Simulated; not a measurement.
# Sc2F6BaPt2, r2SCAN: a self-consistent calculation at fixed positions

Program: an electronic-structure code (development build), plane waves with its own PAW datasets. The cell is a stack of two films. It was generated, and needn't be a real material.

## Input

Lengths are in Å, energies in eV and positions fractional. Keys for the starting density, mixing and convergence are left out.

```yaml
crystal:
  lattice:
    - [3.981009, 0.049684, 0.014951]
    - [-0.038993, -4.407633, 0.079221]
    - [0.045813, -0.224019, 12.723914]
  atoms:
    - { symbol: Sc, position: [0.370852, 0.014217, 0.185377] }
    - { symbol: Sc, position: [0.410956, 0.059409, 0.501925] }
    - { symbol: F, position: [0.934234, 0.760551, 0.279789] }
    - { symbol: F, position: [0.911101, 0.693628, 0.568028] }
    - { symbol: F, position: [0.097863, 0.290317, 0.019191] }
    - { symbol: F, position: [0.112483, 0.386781, 0.313413] }
    - { symbol: F, position: [0.715062, 0.460491, 0.105009] }
    - { symbol: F, position: [0.678308, 0.517892, 0.40799] }
    - { symbol: Ba, position: [0.114227, 0.806093, 0.819581] }
    - { symbol: Pt, position: [0.590014, 0.185296, 0.712886] }
    - { symbol: Pt, position: [0.558983, 0.246597, 0.93109] }
kpoints:
  mp_grid: { grid: [5, 4, 2], shift: [0.5, 0.0, 0.0] }
magnetization:
  spin_polarized: false
scf:
  occupations: { method: fermi_dirac }
  lower_state_search: "off"
hamiltonian:
  pseudopotentials: { kind: paw }
  xc: r2scan
basis:
  ecutwfc: 500
```

## Result

- Free energy: -40176.1634 eV per cell, -3652.3785 eV per atom (its zero depends on the PAW datasets)
- Energy extrapolated to zero smearing: -40176.0982 eV per cell
- Valence electrons: 110
- k-points at the start of the run: 22
- Spin: not polarised

Electrons near each atom are the smooth valence density's integral over a sphere (radii in Å: Sc 1.40, F 0.96, Ba 1.40, Pt 1.40). The spheres may overlap, only waves up to 11 Å⁻¹ are summed, and the values aren't ionic charges.

| Atom | Electrons |
|---|---|
| Sc 1 | 8.85 |
| Sc 2 | 8.92 |
| F 3 | 6.62 |
| F 4 | 6.61 |
| F 5 | 6.66 |
| F 6 | 6.60 |
| F 7 | 6.64 |
| F 8 | 6.61 |
| Ba 9 | 7.45 |
| Pt 10 | 16.94 |
| Pt 11 | 16.82 |

Long-wave Fourier components of the smooth valence density, as its integral over the cell times exp(-iG·r), in electrons:

| h k l | d, Å | Re | Im |
|---|---|---|---|
| 0 0 1 | 12.717 | 5.61 | 4.08 |
| 0 0 2 | 6.359 | -1.79 | 4.21 |
| 0 1 0 | 4.405 | 2.17 | -24.1 |
| 0 0 3 | 4.239 | 4.29 | 3.76 |
| 0 1 1 | 4.209 | 9.88 | -6.65 |
| 0 1 -1 | 4.117 | -12.9 | -28.3 |
| 1 0 0 | 3.980 | -14.9 | 9.23 |
| 1 0 1 | 3.807 | -11.2 | -16.3 |
| 1 0 -1 | 3.790 | 2.67 | 12.0 |
| 0 1 2 | 3.683 | -5.64 | -14.5 |
| 0 1 -2 | 3.562 | -9.58 | -0.20 |
| 1 0 2 | 3.386 | -2.08 | 2.46 |
| 1 0 -2 | 3.362 | -6.55 | 0.54 |
| 0 0 4 | 3.179 | 9.63 | 6.58 |

This state isn't known to be the ground state.
